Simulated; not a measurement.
# Bi4S4Br4, a composed functional: a self-consistent calculation at fixed positions

Program: an electronic-structure code (development build), plane waves with its own PAW datasets. The cell is strained, with displaced atoms. It was generated, and needn't be a real material.

## Input

Lengths are in Å, energies in eV and positions fractional. Keys for the starting density, mixing and convergence are left out.

```yaml
crystal:
  lattice:
    - [7.902481, -0.000897, -0.081657]
    - [-0.001084, 9.98591, -0.131032]
    - [-0.040829, -0.054169, 3.961494]
  atoms:
    - { symbol: Bi, position: [0.136229, 0.134803, 0.187181] }
    - { symbol: Bi, position: [0.874512, 0.869388, 0.7423] }
    - { symbol: Bi, position: [0.666912, 0.357818, 0.24897] }
    - { symbol: Bi, position: [0.360995, 0.607978, 0.806732] }
    - { symbol: S, position: [0.794472, 0.026205, 0.22972] }
    - { symbol: S, position: [0.215758, 0.973158, 0.729909] }
    - { symbol: S, position: [0.274843, 0.469733, 0.286108] }
    - { symbol: S, position: [0.702752, 0.540507, 0.718247] }
    - { symbol: Br, position: [0.499788, 0.82001, 0.224002] }
    - { symbol: Br, position: [0.51445, 0.19311, 0.745277] }
    - { symbol: Br, position: [0.977636, 0.675976, 0.223368] }
    - { symbol: Br, position: [0.013681, 0.315305, 0.742034] }
kpoints:
  mp_grid: { grid: [3, 2, 5], shift: [0.5, 0.0, 0.5] }
magnetization:
  spin_polarized: false
scf:
  occupations: { method: fermi_dirac }
  lower_state_search: "off"
hamiltonian:
  pseudopotentials: { kind: paw }
  xc: { exchange: { pbe: 0.68, b88: 0.32 }, correlation: lyp }
basis:
  ecutwfc: 420
```

## Result

- Free energy: -64346.9066 eV per cell, -5362.2422 eV per atom (its zero depends on the PAW datasets)
- Energy extrapolated to zero smearing: -64346.9053 eV per cell
- Valence electrons: 112
- k-points at the start of the run: 16
- Spin: not polarised

Electrons near each atom are the smooth valence density's integral over a sphere (radii in Å: Bi 1.40, S 1.32, Br 1.40). The spheres may overlap, only waves up to 11 Å⁻¹ are summed, and the values aren't ionic charges.

| Atom | Electrons |
|---|---|
| Bi 1 | 12.74 |
| Bi 2 | 12.69 |
| Bi 3 | 12.64 |
| Bi 4 | 12.76 |
| S 5 | 5.32 |
| S 6 | 5.30 |
| S 7 | 5.38 |
| S 8 | 5.27 |
| Br 9 | 6.08 |
| Br 10 | 6.11 |
| Br 11 | 6.12 |
| Br 12 | 6.14 |

Long-wave Fourier components of the smooth valence density, as its integral over the cell times exp(-iG·r), in electrons:

| h k l | d, Å | Re | Im |
|---|---|---|---|
| 0 1 0 | 9.983 | -1.17 | -2.26 |
| 1 0 0 | 7.901 | 3.03 | 1.33 |
| 1 -1 0 | 6.197 | 17.1 | 0.83 |
| 1 1 0 | 6.194 | 16.5 | 0.43 |
| 0 2 0 | 4.992 | 0.67 | -0.21 |
| 1 -2 0 | 4.221 | 23.7 | -5.32 |
| 1 2 0 | 4.219 | -25.4 | -2.61 |
| 0 0 1 | 3.960 | 6.32 | 0.19 |
| 2 0 0 | 3.951 | -4.84 | 0.47 |
| 0 1 -1 | 3.715 | 15.7 | 0.64 |
| 2 -1 0 | 3.674 | 30.2 | -4.41 |
| 2 1 0 | 3.673 | -23.8 | 2.17 |
| 0 1 1 | 3.647 | -13.6 | -0.14 |
| 1 0 -1 | 3.570 | -1.96 | -3.61 |

This state isn't known to be the ground state.
